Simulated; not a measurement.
# F6TiZn2Cs, a composed functional +U: a self-consistent calculation at fixed positions

Program: an electronic-structure code (development build), plane waves with its own PAW datasets. The cell is a known structure type with other elements put in, at an estimated volume. It was generated, and needn't be a real material.

## Input

Lengths are in Å, energies in eV and positions fractional. Keys for the starting density, mixing and convergence are left out.

```yaml
crystal:
  lattice:
    - [0.0, 4.05376005, 4.05376005]
    - [4.05376005, 0.0, 4.05376005]
    - [4.05376005, 4.05376005, 0.0]
  atoms:
    - { symbol: F, position: [0.7807, 0.2193, 0.2193] }
    - { symbol: F, position: [0.2193, 0.7807, 0.2193] }
    - { symbol: F, position: [0.2193, 0.7807, 0.7807] }
    - { symbol: F, position: [0.7807, 0.2193, 0.7807] }
    - { symbol: F, position: [0.2193, 0.2193, 0.7807] }
    - { symbol: F, position: [0.7807, 0.7807, 0.2193] }
    - { symbol: Ti, position: [0.0, 0.0, 0.0] }
    - { symbol: Zn, position: [0.25, 0.25, 0.25] }
    - { symbol: Zn, position: [0.75, 0.75, 0.75] }
    - { symbol: Cs, position: [0.5, 0.5, 0.5] }
kpoints:
  mp_grid: { grid: [4, 4, 4], shift: [0.0, 0.0, 0.0] }
magnetization:
  spin_polarized: false
scf:
  occupations: { method: fermi_dirac }
  lower_state_search: "off"
hamiltonian:
  pseudopotentials: { kind: paw }
  xc: { exchange: r2scan, correlation: pbesol }
  hubbard:
    projectors: all-electron-ortho-atomic
    sites: [{ species: Ti, l: d, u_eff: 5.16 }]
basis:
  ecutwfc: 500
```

## Result

- Free energy: -19729.1951 eV per cell, -1972.9195 eV per atom (its zero depends on the PAW datasets)
- Energy extrapolated to zero smearing: -19729.1109 eV per cell
- Valence electrons: 87
- k-points at the start of the run: 8
- Spin: not polarised

Electrons near each atom are the smooth valence density's integral over a sphere (radii in Å: F 0.96, Ti 1.40, Zn 1.40, Cs 1.40). The spheres may overlap, only waves up to 11 Å⁻¹ are summed, and the values aren't ionic charges.

| Atom | Electrons |
|---|---|
| F 1 | 6.87 |
| F 2 | 6.87 |
| F 3 | 6.87 |
| F 4 | 6.87 |
| F 5 | 6.87 |
| F 6 | 6.87 |
| Ti 7 | 13.86 |
| Zn 8 | 10.79 |
| Zn 9 | 10.79 |
| Cs 10 | 7.19 |

Eigenvalues of the Hubbard occupation matrices (for one spin):

- Ti 7 3d: 0.14 0.14 0.14 0.28 0.28

Long-wave Fourier components of the smooth valence density, as its integral over the cell times exp(-iG·r), in electrons:

| h k l | d, Å | Re | Im |
|---|---|---|---|
| 0 0 1 | 4.681 | 10.8 | 0.00 |
| 0 1 0 | 4.681 | 10.8 | 0.00 |
| 1 0 0 | 4.681 | 10.8 | 0.00 |
| 1 1 1 | 4.681 | 10.8 | 0.00 |
| 0 1 1 | 4.054 | 7.47 | 0.00 |
| 1 0 1 | 4.054 | 7.47 | 0.00 |
| 1 1 0 | 4.054 | 7.47 | 0.00 |
| 1 2 1 | 2.866 | 16.9 | 0.00 |
| 2 1 1 | 2.866 | 16.9 | 0.00 |
| 0 1 -1 | 2.866 | 16.9 | 0.00 |
| 1 0 -1 | 2.866 | 16.9 | 0.00 |
| 1 1 2 | 2.866 | 16.9 | 0.00 |
| 1 -1 0 | 2.866 | 16.9 | 0.00 |
| 0 1 2 | 2.445 | 2.57 | 0.00 |

This state isn't known to be the ground state.
